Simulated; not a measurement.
# Cu2Ce2Sn2, PBE: a self-consistent calculation at fixed positions

Program: an electronic-structure code (development build), plane waves with its own PAW datasets. The cell is a slab in vacuum. It was generated, and needn't be a real material.

## Input

Lengths are in Å, energies in eV and positions fractional. Keys for the starting density, mixing and convergence are left out.

```yaml
crystal:
  lattice:
    - [4.642082, 0.0, 0.0]
    - [0.020333, -7.965651, 0.0]
    - [0.0, 0.0, 19.77616842]
  atoms:
    - { symbol: Cu, position: [0.310228, 0.262902, 0.57018975] }
    - { symbol: Cu, position: [0.301102, 0.774486, 0.42981026] }
    - { symbol: Ce, position: [0.75977, 0.001765, 0.49955619] }
    - { symbol: Ce, position: [0.801641, 0.500546, 0.50728468] }
    - { symbol: Sn, position: [0.25993, 0.744561, 0.56178278] }
    - { symbol: Sn, position: [0.28943, 0.255425, 0.43306583] }
kpoints:
  mp_grid: { grid: [4, 3, 1], shift: [0.5, 0.5, 0.0] }
magnetization:
  spin_polarized: false
scf:
  occupations: { method: fermi_dirac }
  lower_state_search: "off"
hamiltonian:
  pseudopotentials: { kind: paw }
  xc: pbe
efield:
  axis: 3
  dipole_correction: true
  amplitude: 0.232
basis:
  ecutwfc: 420
```

## Result

- Free energy: -38447.0800 eV per cell, -6407.8467 eV per atom (its zero depends on the PAW datasets)
- Energy extrapolated to zero smearing: -38446.7565 eV per cell
- Valence electrons: 90
- k-points at the start of the run: 6
- Spin: not polarised

Electrons near each atom are the smooth valence density's integral over a sphere (radii in Å: Cu 1.40, Ce 1.40, Sn 1.40). The spheres may overlap, only waves up to 11 Å⁻¹ are summed, and the values aren't ionic charges.

| Atom | Electrons |
|---|---|
| Cu 1 | 18.17 |
| Cu 2 | 18.18 |
| Ce 3 | 9.24 |
| Ce 4 | 9.25 |
| Sn 5 | 12.28 |
| Sn 6 | 12.20 |

Long-wave Fourier components of the smooth valence density, as its integral over the cell times exp(-iG·r), in electrons:

| h k l | d, Å | Re | Im |
|---|---|---|---|
| 0 0 1 | 19.776 | -82.8 | 0.02 |
| 0 0 2 | 9.888 | 63.2 | -0.25 |
| 0 1 0 | 7.966 | 0.45 | -0.23 |
| 0 1 1 | 7.389 | 4.91 | -2.23 |
| 0 1 -1 | 7.389 | -5.71 | 2.32 |
| 0 0 3 | 6.592 | -36.4 | 0.77 |
| 0 1 2 | 6.203 | -9.23 | 4.49 |
| 0 1 -2 | 6.203 | 9.78 | -3.67 |
| 0 1 3 | 5.079 | 11.6 | -6.02 |
| 0 1 -3 | 5.079 | -11.8 | 4.15 |
| 0 0 4 | 4.944 | 8.73 | -1.47 |
| 1 0 0 | 4.642 | -12.0 | -38.2 |
| 1 0 1 | 4.519 | 9.98 | 33.9 |
| 1 0 -1 | 4.519 | 11.2 | 32.8 |

This state isn't known to be the ground state.
